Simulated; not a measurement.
# Cd2Ca2Pb2, a composed functional: a self-consistent calculation at fixed positions

Program: an electronic-structure code (development build), plane waves with its own PAW datasets. The cell is a known structure type with other elements put in, at an estimated volume. It was generated, and needn't be a real material.

## Input

Lengths are in Å, energies in eV and positions fractional. Keys for the starting density, mixing and convergence are left out.

```yaml
crystal:
  lattice:
    - [4.942808, 0.0, 0.0]
    - [-2.471404, 4.280599, 0.0]
    - [0.0, 0.0, 7.417736]
  atoms:
    - { symbol: Cd, position: [0.3333, 0.6667, 0.25] }
    - { symbol: Cd, position: [0.6666, 0.3333, 0.75] }
    - { symbol: Ca, position: [0.0, 0.0, 0.0] }
    - { symbol: Ca, position: [0.0, 0.0, 0.5] }
    - { symbol: Pb, position: [0.3333, 0.6667, 0.75] }
    - { symbol: Pb, position: [0.6666, 0.3333, 0.25] }
kpoints:
  mp_grid: { grid: [4, 4, 3], shift: [0.0, 0.0, 0.5] }
magnetization:
  spin_polarized: false
scf:
  occupations: { method: methfessel_paxton, width: 0.1703 }
  lower_state_search: "off"
hamiltonian:
  pseudopotentials: { kind: paw }
  xc: { exchange: pbe, correlation: pbe }
basis:
  ecutwfc: 420
```

## Result

- Free energy: -43957.3508 eV per cell, -7326.2251 eV per atom (its zero depends on the PAW datasets)
- Energy extrapolated to zero smearing: -43957.3496 eV per cell
- Valence electrons: 88
- k-points at the start of the run: 14
- Spin: not polarised

Electrons near each atom are the smooth valence density's integral over a sphere (radii in Å: Cd 1.40, Ca 1.40, Pb 1.40). The spheres may overlap, only waves up to 11 Å⁻¹ are summed, and the values aren't ionic charges.

| Atom | Electrons |
|---|---|
| Cd 1 | 18.82 |
| Cd 2 | 18.82 |
| Ca 3 | 8.43 |
| Ca 4 | 8.43 |
| Pb 5 | 12.18 |
| Pb 6 | 12.18 |

Long-wave Fourier components of the smooth valence density, as the integral over the cell of the density times exp(-iG·r), in electrons:

| h k l | d, Å | Re | Im |
|---|---|---|---|
| 0 1 0 | 4.281 | -12.0 | 0.00 |
| 1 0 0 | 4.281 | -12.1 | -0.01 |
| 1 -1 0 | 4.281 | -12.1 | -0.01 |
| 0 0 2 | 3.709 | -35.5 | 0.00 |
| 0 1 1 | 3.708 | 10.6 | 0.00 |
| 0 1 -1 | 3.708 | -10.6 | 0.00 |
| 1 0 1 | 3.708 | -10.6 | 0.00 |
| 1 0 -1 | 3.708 | 10.6 | 0.00 |
| 1 -1 1 | 3.708 | 10.6 | 0.00 |
| 1 -1 -1 | 3.708 | -10.6 | 0.00 |
| 0 1 2 | 2.803 | 30.2 | 0.00 |
| 0 1 -2 | 2.803 | 30.2 | 0.00 |
| 1 0 2 | 2.803 | 30.2 | 0.01 |
| 1 0 -2 | 2.803 | 30.2 | 0.01 |

This state isn't known to be the ground state.
